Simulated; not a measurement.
# K2P2Mn2, PBE: a self-consistent calculation at fixed positions

Program: an electronic-structure code (development build), plane waves with its own PAW datasets. The cell is a slab in vacuum. It was generated, and needn't be a real material.

## Input

Lengths are in Å, energies in eV and positions fractional. Keys for the starting density, mixing and convergence are left out.

```yaml
crystal:
  lattice:
    - [4.234143, 0.0, 0.0]
    - [-0.159172, 8.56736, 0.0]
    - [0.0, 0.0, 11.199575]
  atoms:
    - { symbol: K, position: [0.976552, 0.588297, 0.116319] }
    - { symbol: K, position: [0.52152, 0.264897, 0.142669] }
    - { symbol: P, position: [0.994391, 0.00865, 0.25954] }
    - { symbol: P, position: [0.550785, 0.621699, 0.30339] }
    - { symbol: Mn, position: [0.006425, 0.947788, 0.026928] }
    - { symbol: Mn, position: [0.524535, 0.834616, 0.218297] }
kpoints:
  mp_grid: { grid: [4, 2, 1], shift: [0.5, 0.5, 0.0] }
magnetization:
  spin_polarized: false
scf:
  occupations: { method: gaussian, width: 0.1311 }
  lower_state_search: "off"
hamiltonian:
  pseudopotentials: { kind: paw }
  xc: pbe
basis:
  ecutwfc: 420
```

## Result

- Free energy: -12376.8253 eV per cell, -2062.8042 eV per atom (its zero depends on the PAW datasets)
- Energy extrapolated to zero smearing: -12376.7509 eV per cell
- Valence electrons: 58
- k-points at the start of the run: 4
- Spin: not polarised

Electrons near each atom are the smooth valence density's integral over a sphere (radii in Å: K 1.40, P 1.39, Mn 1.40). The spheres may overlap, only waves up to 11 Å⁻¹ are summed, and the values aren't ionic charges.

| Atom | Electrons |
|---|---|
| K 1 | 7.92 |
| K 2 | 7.83 |
| P 3 | 4.15 |
| P 4 | 4.50 |
| Mn 5 | 13.87 |
| Mn 6 | 14.41 |

Long-wave Fourier components of the smooth valence density, as its integral over the cell times exp(-iG·r), in electrons:

| h k l | d, Å | Re | Im |
|---|---|---|---|
| 0 0 1 | 11.200 | 26.8 | -38.2 |
| 0 1 0 | 8.567 | 14.4 | 16.1 |
| 0 1 1 | 6.805 | 21.6 | -1.41 |
| 0 1 -1 | 6.805 | -1.97 | 9.59 |
| 0 0 2 | 5.600 | -7.24 | -21.3 |
| 0 1 2 | 4.687 | 4.94 | -7.38 |
| 0 1 -2 | 4.687 | 2.38 | -4.58 |
| 0 2 0 | 4.284 | 3.26 | 9.99 |
| 1 0 0 | 4.233 | 0.14 | 4.30 |
| 0 2 1 | 4.001 | 11.7 | 10.7 |
| 0 2 -1 | 4.001 | 0.55 | 2.51 |
| 1 0 1 | 3.960 | 14.7 | 10.7 |
| 1 0 -1 | 3.960 | 6.83 | -9.11 |
| 1 -1 0 | 3.824 | 6.87 | -1.71 |

This state isn't known to be the ground state.
